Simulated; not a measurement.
# MnBi2Te4, r2SCAN: a self-consistent calculation at fixed positions

Program: an electronic-structure code (development build), plane waves with its own PAW datasets. The cell matches entry 7210230 of the Crystallography Open Database, at 0.972 times its volume per atom.

## Input

Lengths are in Å, energies in eV and positions fractional. Keys for the starting density, mixing and convergence are left out.

```yaml
crystal:
  lattice:
    - [2.14621, 3.717341, 0.0]
    - [-2.14621, 3.717341, 0.0]
    - [0.0, -2.478227, 13.506876]
  atoms:
    - { symbol: Mn, position: [0.0, 0.0, 0.0] }
    - { symbol: Bi, position: [0.4249, 0.4249, 0.2747] }
    - { symbol: Bi, position: [0.5751, 0.5751, 0.7253] }
    - { symbol: Te, position: [0.1333, 0.1333, 0.3999] }
    - { symbol: Te, position: [0.8667, 0.8667, 0.6001] }
    - { symbol: Te, position: [0.2944, 0.2944, 0.8832] }
    - { symbol: Te, position: [0.7056, 0.7056, 0.1168] }
kpoints:
  mp_grid: { grid: [5, 5, 2], shift: [0.5, 0.5, 0.0] }
magnetization:
  spin_polarized: false
scf:
  occupations: { method: gaussian, width: 0.0323 }
  lower_state_search: "off"
hamiltonian:
  pseudopotentials: { kind: paw }
  xc: r2scan
basis:
  ecutwfc: 500
```

## Result

- Free energy: -56704.0568 eV per cell, -8100.5795 eV per atom (its zero depends on the PAW datasets)
- Energy extrapolated to zero smearing: -56704.0520 eV per cell
- Valence electrons: 109
- k-points at the start of the run: 18
- Spin: not polarised

Electrons near each atom are the smooth valence density's integral over a sphere (radii in Å: Mn 1.40, Bi 1.40, Te 1.40). The spheres may overlap, only waves up to 11 Å⁻¹ are summed, and the values aren't ionic charges.

| Atom | Electrons |
|---|---|
| Mn 1 | 13.96 |
| Bi 2 | 12.69 |
| Bi 3 | 12.69 |
| Te 4 | 14.10 |
| Te 5 | 14.10 |
| Te 6 | 14.10 |
| Te 7 | 14.10 |

Long-wave Fourier components of the smooth valence density, as its integral over the cell times exp(-iG·r), in electrons:

| h k l | d, Å | Re | Im |
|---|---|---|---|
| 0 0 1 | 13.507 | 8.22 | 0.00 |
| 0 0 2 | 6.753 | 0.97 | 0.00 |
| 0 0 3 | 4.502 | 15.3 | 0.00 |
| 0 1 0 | 3.702 | 3.36 | 0.00 |
| 1 0 0 | 3.702 | 3.36 | 0.00 |
| 1 1 -1 | 3.702 | 3.36 | 0.00 |
| 0 1 -1 | 3.656 | 1.74 | 0.00 |
| 1 0 -1 | 3.656 | 1.74 | 0.00 |
| 1 1 0 | 3.656 | 1.74 | 0.00 |
| 1 0 1 | 3.490 | -5.79 | 0.00 |
| 0 1 1 | 3.490 | -5.79 | 0.00 |
| 1 1 -2 | 3.490 | -5.79 | 0.00 |
| 1 0 -2 | 3.379 | -7.17 | 0.00 |
| 0 1 -2 | 3.379 | -7.17 | 0.00 |

This state isn't known to be the ground state.
